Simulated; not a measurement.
# W2O4, PBE +U with spin-orbit coupling: a self-consistent calculation at fixed positions

Program: an electronic-structure code (development build), plane waves with its own PAW datasets. The cell is a known structure type with other elements put in, at an estimated volume. It was generated, and needn't be a real material.

## Input

Lengths are in Å, energies in eV and positions fractional. Keys for the starting density, mixing and convergence are left out.

```yaml
crystal:
  lattice:
    - [4.80091748, 0.0, 0.0]
    - [0.0, 4.80091748, 0.0]
    - [0.0, 0.0, 3.15589116]
  atoms:
    - { symbol: W, position: [0.0, 0.0, 0.0] }
    - { symbol: W, position: [0.5, 0.5, 0.5] }
    - { symbol: O, position: [0.304, 0.304, 0.0] }
    - { symbol: O, position: [0.696, 0.696, 0.0] }
    - { symbol: O, position: [0.804, 0.196, 0.5] }
    - { symbol: O, position: [0.196, 0.804, 0.5] }
kpoints:
  mp_grid: { grid: [4, 4, 6], shift: [0.5, 0.5, 0.5] }
magnetization:
  noncollinear: true
  spin_orbit: true
scf:
  occupations: { method: fermi_dirac, width: 0.0254 }
hamiltonian:
  pseudopotentials: { kind: paw_fr }
  xc: pbe
  hubbard:
    projectors: all-electron-ortho-atomic
    sites: [{ species: W, l: d, u_eff: 2.09 }]
basis:
  ecutwfc: 420
```

## Result

- Free energy: -23083.7988 eV per cell, -3847.2998 eV per atom (its zero depends on the PAW datasets)
- Energy extrapolated to zero smearing: -23083.7974 eV per cell
- Valence electrons: 52
- k-points at the start of the run: 9
- Spin: spinor wavefunctions, with every site's spin moment under 0.01 μB

Electrons near each atom are the smooth valence density's integral over a sphere (radii in Å: W 1.40, O 0.95). The spheres may overlap, only waves up to 11 Å⁻¹ are summed, and the values aren't ionic charges.

| Atom | Electrons |
|---|---|
| W 1 | 12.62 |
| W 2 | 12.62 |
| O 3 | 5.76 |
| O 4 | 5.76 |
| O 5 | 5.76 |
| O 6 | 5.76 |

Eigenvalues of the Hubbard occupation matrices (spin and orbital together):

- W 1 5d: 0.22 0.22 0.31 0.31 0.32 0.32 0.48 0.48 0.71 0.71
- W 2 5d: 0.22 0.22 0.31 0.31 0.32 0.32 0.48 0.48 0.71 0.71

Long-wave Fourier components of the smooth valence density, as its integral over the cell times exp(-iG·r), in electrons:

| h k l | d, Å | Re | Im |
|---|---|---|---|
| 1 1 0 | 3.395 | 18.3 | 0.00 |
| 1 -1 0 | 3.395 | 18.3 | 0.00 |
| 0 1 1 | 2.637 | 7.02 | 0.00 |
| 0 1 -1 | 2.637 | 7.02 | 0.00 |
| 1 0 1 | 2.637 | 7.02 | 0.00 |
| 1 0 -1 | 2.637 | 7.02 | 0.00 |
| 0 2 0 | 2.401 | -0.73 | 0.00 |
| 2 0 0 | 2.401 | -0.73 | 0.00 |
| 1 1 1 | 2.311 | -12.8 | 0.00 |
| 1 1 -1 | 2.311 | -12.8 | 0.00 |
| 1 -1 1 | 2.311 | 12.8 | 0.00 |
| 1 -1 -1 | 2.311 | 12.8 | 0.00 |
| 1 2 0 | 2.147 | 7.94 | 0.00 |
| 1 -2 0 | 2.147 | -7.94 | 0.00 |

A later search on this cell and these settings reached a lower state, so the state above isn't the ground state.
